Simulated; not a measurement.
# Y3Zn2, PBE: a self-consistent calculation at fixed positions

Program: an electronic-structure code (development build), plane waves with its own PAW datasets. The cell is a known structure type with other elements put in, at an estimated volume. It was generated, and needn't be a real material.

## Input

Lengths are in Å, energies in eV and positions fractional. Keys for the starting density, mixing and convergence are left out.

```yaml
crystal:
  lattice:
    - [5.190644, 0.0, 0.0]
    - [-2.595322, 4.495231, 0.0]
    - [-2.595322, 1.49841, 5.371387]
  atoms:
    - { symbol: "Y", position: [0.0, 0.0, 0.0] }
    - { symbol: "Y", position: [0.399, 0.601, 0.197] }
    - { symbol: "Y", position: [0.601, 0.399, 0.803] }
    - { symbol: Zn, position: [0.7946, 0.2054, 0.3838] }
    - { symbol: Zn, position: [0.2054, 0.7946, 0.6162] }
kpoints:
  mp_grid: { grid: [4, 4, 4], shift: [0.0, 0.0, 0.0] }
magnetization:
  spin_polarized: false
scf:
  occupations: { method: methfessel_paxton, width: 0.2007 }
  lower_state_search: "off"
hamiltonian:
  pseudopotentials: { kind: paw }
  xc: pbe
basis:
  ecutwfc: 420
```

## Result

- Free energy: -18183.6138 eV per cell, -3636.7228 eV per atom (its zero depends on the PAW datasets)
- Energy extrapolated to zero smearing: -18183.6125 eV per cell
- Valence electrons: 57
- k-points at the start of the run: 13
- Spin: not polarised

Electrons near each atom are the smooth valence density's integral over a sphere (radii in Å: Y 1.40, Zn 1.40). The spheres may overlap, only waves up to 11 Å⁻¹ are summed, and the values aren't ionic charges.

| Atom | Electrons |
|---|---|
| Y 1 | 8.99 |
| Y 2 | 8.97 |
| Y 3 | 8.97 |
| Zn 4 | 11.04 |
| Zn 5 | 11.04 |

Long-wave Fourier components of the smooth valence density, as its integral over the cell times exp(-iG·r), in electrons:

| h k l | d, Å | Re | Im |
|---|---|---|---|
| 0 0 1 | 5.371 | -1.81 | 0.00 |
| 1 0 0 | 4.330 | 1.06 | 0.00 |
| 1 -1 -1 | 4.330 | 1.06 | 0.00 |
| 0 1 0 | 4.330 | 1.06 | 0.00 |
| 1 0 -1 | 3.926 | -5.56 | 0.00 |
| 1 -1 0 | 3.926 | -5.56 | 0.00 |
| 0 1 1 | 3.926 | -5.56 | 0.00 |
| 0 1 -1 | 3.000 | 3.97 | 0.00 |
| 1 0 1 | 3.000 | 3.97 | 0.00 |
| 1 -1 -2 | 3.000 | 3.97 | 0.00 |
| 0 0 2 | 2.686 | -0.87 | 0.00 |
| 0 1 2 | 2.619 | 28.5 | 0.00 |
| 1 0 -2 | 2.619 | 28.5 | 0.00 |
| 1 -1 1 | 2.619 | 28.5 | 0.00 |

This state isn't known to be the ground state.
